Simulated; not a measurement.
# Cu2O4Rb2, r2SCAN +U: a self-consistent calculation at fixed positions

Program: an electronic-structure code (development build), plane waves with its own PAW datasets. The cell matches entry 1527506 of the Crystallography Open Database, at 0.968 times its volume per atom.

## Input

Lengths are in Å, energies in eV and positions fractional. Keys for the starting density, mixing and convergence are left out.

```yaml
crystal:
  lattice:
    - [2.36398721, 5.94458707, 0.0]
    - [2.36398721, -5.94458707, 0.0]
    - [0.0, 0.0, -5.3708998]
  atoms:
    - { symbol: Cu, position: [0.0, 0.0, 0.75] }
    - { symbol: Cu, position: [0.0, 0.0, 0.25] }
    - { symbol: O, position: [0.104, 0.896, 0.0] }
    - { symbol: O, position: [0.896, 0.104, 0.5] }
    - { symbol: O, position: [0.896, 0.104, 0.0] }
    - { symbol: O, position: [0.104, 0.896, 0.5] }
    - { symbol: Rb, position: [0.308, 0.692, 0.75] }
    - { symbol: Rb, position: [0.692, 0.308, 0.25] }
kpoints:
  mp_grid: { grid: [4, 4, 4], shift: [0.5, 0.5, 0.0] }
magnetization:
  spin_polarized: true
scf:
  occupations: { method: fermi_dirac }
hamiltonian:
  pseudopotentials: { kind: paw }
  xc: r2scan
  hubbard:
    projectors: all-electron-ortho-atomic
    sites: [{ species: Cu, l: d, u: 2.04, j: 0.43 }]
basis:
  ecutwfc: 500
```

## Result

- Free energy: -22090.4545 eV per cell, -2761.3068 eV per atom (its zero depends on the PAW datasets)
- Energy extrapolated to zero smearing: -22090.4540 eV per cell
- Valence electrons: 80
- k-points at the start of the run: 18
- Spin: collinear, with every site's spin moment under 0.01 μB

Electrons near each atom are the smooth valence density's integral over a sphere (radii in Å: Cu 1.40, O 0.95, Rb 1.40). The spheres may overlap, only waves up to 11 Å⁻¹ are summed, and the values aren't ionic charges.

| Atom | Electrons |
|---|---|
| Cu 1 | 19.96 |
| Cu 2 | 19.96 |
| O 3 | 5.66 |
| O 4 | 5.66 |
| O 5 | 5.66 |
| O 6 | 5.66 |
| Rb 7 | 7.49 |
| Rb 8 | 7.49 |

Long-wave Fourier components of the smooth valence density, as its integral over the cell times exp(-iG·r), in electrons:

| h k l | d, Å | Re | Im |
|---|---|---|---|
| 1 -1 0 | 5.945 | 30.2 | 0.00 |
| 0 1 0 | 4.393 | 45.5 | 0.00 |
| 1 0 0 | 4.393 | 45.5 | 0.00 |
| 1 -1 1 | 3.985 | -7.49 | 0.00 |
| 1 -1 -1 | 3.985 | 7.49 | 0.00 |
| 0 1 1 | 3.401 | -9.09 | 0.00 |
| 0 1 -1 | 3.401 | 9.09 | 0.00 |
| 1 0 1 | 3.401 | 9.09 | 0.00 |
| 1 0 -1 | 3.401 | -9.09 | 0.00 |
| 1 -2 0 | 3.037 | 29.5 | 0.00 |
| 2 -1 0 | 3.037 | 29.5 | 0.00 |
| 2 -2 0 | 2.972 | 13.9 | 0.00 |
| 0 0 2 | 2.685 | -17.7 | 0.00 |
| 1 -2 1 | 2.644 | -3.23 | 0.00 |

This state isn't known to be the ground state.
